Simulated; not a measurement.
# Al4Ga4Gd2, r2SCAN: a self-consistent calculation at fixed positions

Program: an electronic-structure code (development build), plane waves with its own PAW datasets. The cell is a known structure type with other elements put in, at an estimated volume. It was generated, and needn't be a real material.

## Input

Lengths are in Å, energies in eV and positions fractional. Keys for the starting density, mixing and convergence are left out.

```yaml
crystal:
  lattice:
    - [0.0, 3.9833252, 0.0]
    - [7.9666504, 0.0, 0.0]
    - [1.9916631, 1.9916631, -5.32173663]
  atoms:
    - { symbol: Al, position: [0.75, 0.125, 0.5] }
    - { symbol: Al, position: [0.75, 0.625, 0.5] }
    - { symbol: Al, position: [0.25, 0.375, 0.5] }
    - { symbol: Al, position: [0.25, 0.875, 0.5] }
    - { symbol: Ga, position: [0.375, 0.1875, 0.25] }
    - { symbol: Ga, position: [0.375, 0.6875, 0.25] }
    - { symbol: Ga, position: [0.625, 0.3125, 0.75] }
    - { symbol: Ga, position: [0.625, 0.8125, 0.75] }
    - { symbol: Gd, position: [0.0, 0.0, 0.0], spin: 7.0 }
    - { symbol: Gd, position: [0.0, 0.5, 0.0], spin: -7.0 }
kpoints:
  mp_grid: { grid: [5, 3, 4], shift: [0.5, 0.5, 0.5] }
magnetization:
  spin_polarized: true
scf:
  occupations: { method: fermi_dirac, width: 0.0691 }
hamiltonian:
  pseudopotentials: { kind: paw }
  xc: r2scan
basis:
  ecutwfc: 500
```

## Result

- Free energy: -36017.9121 eV per cell, -3601.7912 eV per atom (its zero depends on the PAW datasets)
- Energy extrapolated to zero smearing: -36017.8755 eV per cell
- Valence electrons: 100
- k-points at the start of the run: 30
- Spin: collinear
- Total spin moment of the cell: about 0.0 μB

Electrons near each atom are the smooth valence density's integral over a sphere (radii in Å: Al 1.40, Ga 1.40, Gd 1.40). The spheres may overlap, only waves up to 11 Å⁻¹ are summed, and the values aren't ionic charges. The spin moments are the program's own, from other spheres that don't overlap.

| Atom | Electrons | Spin moment, μB |
|---|---|---|
| Al 1 | 2.52 | 0.00 |
| Al 2 | 2.52 | 0.00 |
| Al 3 | 2.52 | 0.00 |
| Al 4 | 2.52 | 0.00 |
| Ga 5 | 12.63 | 0.00 |
| Ga 6 | 12.63 | 0.00 |
| Ga 7 | 12.63 | 0.00 |
| Ga 8 | 12.63 | 0.00 |
| Gd 9 | 15.73 | 7.12 |
| Gd 10 | 15.73 | -7.12 |

Long-wave Fourier components of the smooth valence density, as the integral over the cell of the density times exp(-iG·r), in electrons:

| h k l | d, Å | Re | Im |
|---|---|---|---|
| 0 0 1 | 5.322 | 22.0 | 0.00 |
| 0 2 1 | 3.731 | -4.32 | 0.00 |
| 1 0 0 | 3.731 | -4.31 | 0.00 |
| 1 0 1 | 3.731 | -4.31 | 0.00 |
| 0 2 0 | 3.731 | -4.31 | 0.00 |
| 1 2 1 | 2.817 | 53.2 | 0.00 |
| 1 -2 0 | 2.817 | 53.2 | 0.00 |
| 0 0 2 | 2.661 | -14.6 | 0.00 |
| 0 2 2 | 2.649 | 42.5 | 0.00 |
| 1 0 2 | 2.649 | 42.5 | 0.00 |
| 1 0 -1 | 2.649 | 42.5 | 0.00 |
| 0 2 -1 | 2.649 | 42.5 | 0.00 |
| 1 2 2 | 2.490 | 17.7 | 0.00 |
| 1 -2 -1 | 2.490 | 17.7 | 0.00 |

This state isn't known to be the ground state.
